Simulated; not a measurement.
# ScBi2Mg2, PBE: a self-consistent calculation at fixed positions

Program: an electronic-structure code (development build), plane waves with its own PAW datasets. The cell is a known structure type with other elements put in, then strained and with its atoms displaced. It was generated, and needn't be a real material.

## Input

Lengths are in Å, energies in eV and positions fractional. Keys for the starting density, mixing and convergence are left out.

```yaml
crystal:
  lattice:
    - [4.500055, 0.012587, 0.024071]
    - [-2.239126, 3.865396, -0.036115]
    - [0.039533, -0.045664, 7.342013]
  atoms:
    - { symbol: Sc, position: [0.012064, 0.030907, 0.001885] }
    - { symbol: Bi, position: [0.695404, 0.353351, 0.240897] }
    - { symbol: Bi, position: [0.332426, 0.666223, 0.741908] }
    - { symbol: Mg, position: [0.663669, 0.328184, 0.64108] }
    - { symbol: Mg, position: [0.318433, 0.637624, 0.379611] }
kpoints:
  mp_grid: { grid: [5, 5, 3], shift: [0.5, 0.0, 0.5] }
magnetization:
  spin_polarized: false
scf:
  occupations: { method: fermi_dirac }
  lower_state_search: "off"
hamiltonian:
  pseudopotentials: { kind: paw }
  xc: pbe
basis:
  ecutwfc: 420
```

## Result

- Free energy: -30777.2504 eV per cell, -6155.4501 eV per atom (its zero depends on the PAW datasets)
- Energy extrapolated to zero smearing: -30777.2069 eV per cell
- Valence electrons: 61
- k-points at the start of the run: 38
- Spin: not polarised

Electrons near each atom are the smooth valence density's integral over a sphere (radii in Å: Sc 1.40, Bi 1.40, Mg 1.40). The spheres may overlap, only waves up to 11 Å⁻¹ are summed, and the values aren't ionic charges.

| Atom | Electrons |
|---|---|
| Sc 1 | 9.37 |
| Bi 2 | 13.12 |
| Bi 3 | 13.19 |
| Mg 4 | 9.11 |
| Mg 5 | 9.11 |

Long-wave Fourier components of the smooth valence density, as its integral over the cell times exp(-iG·r), in electrons:

| h k l | d, Å | Re | Im |
|---|---|---|---|
| 0 0 1 | 7.341 | -2.67 | 0.69 |
| 1 0 0 | 3.900 | -8.14 | -0.25 |
| 1 -1 0 | 3.881 | -10.3 | 1.55 |
| 0 1 0 | 3.871 | -12.5 | -1.73 |
| 0 0 2 | 3.671 | -13.0 | -2.13 |
| 1 -1 1 | 3.453 | 5.78 | -1.37 |
| 1 0 1 | 3.449 | 18.6 | -1.14 |
| 0 1 -1 | 3.442 | 18.6 | -3.60 |
| 1 0 -1 | 3.440 | 4.90 | 3.66 |
| 1 -1 -1 | 3.409 | 17.2 | -0.36 |
| 0 1 1 | 3.407 | 6.49 | -0.71 |
| 1 -1 2 | 2.688 | 1.68 | 3.21 |
| 0 1 -2 | 2.680 | 24.4 | 0.50 |
| 1 0 2 | 2.677 | 23.6 | -1.33 |

This state isn't known to be the ground state.
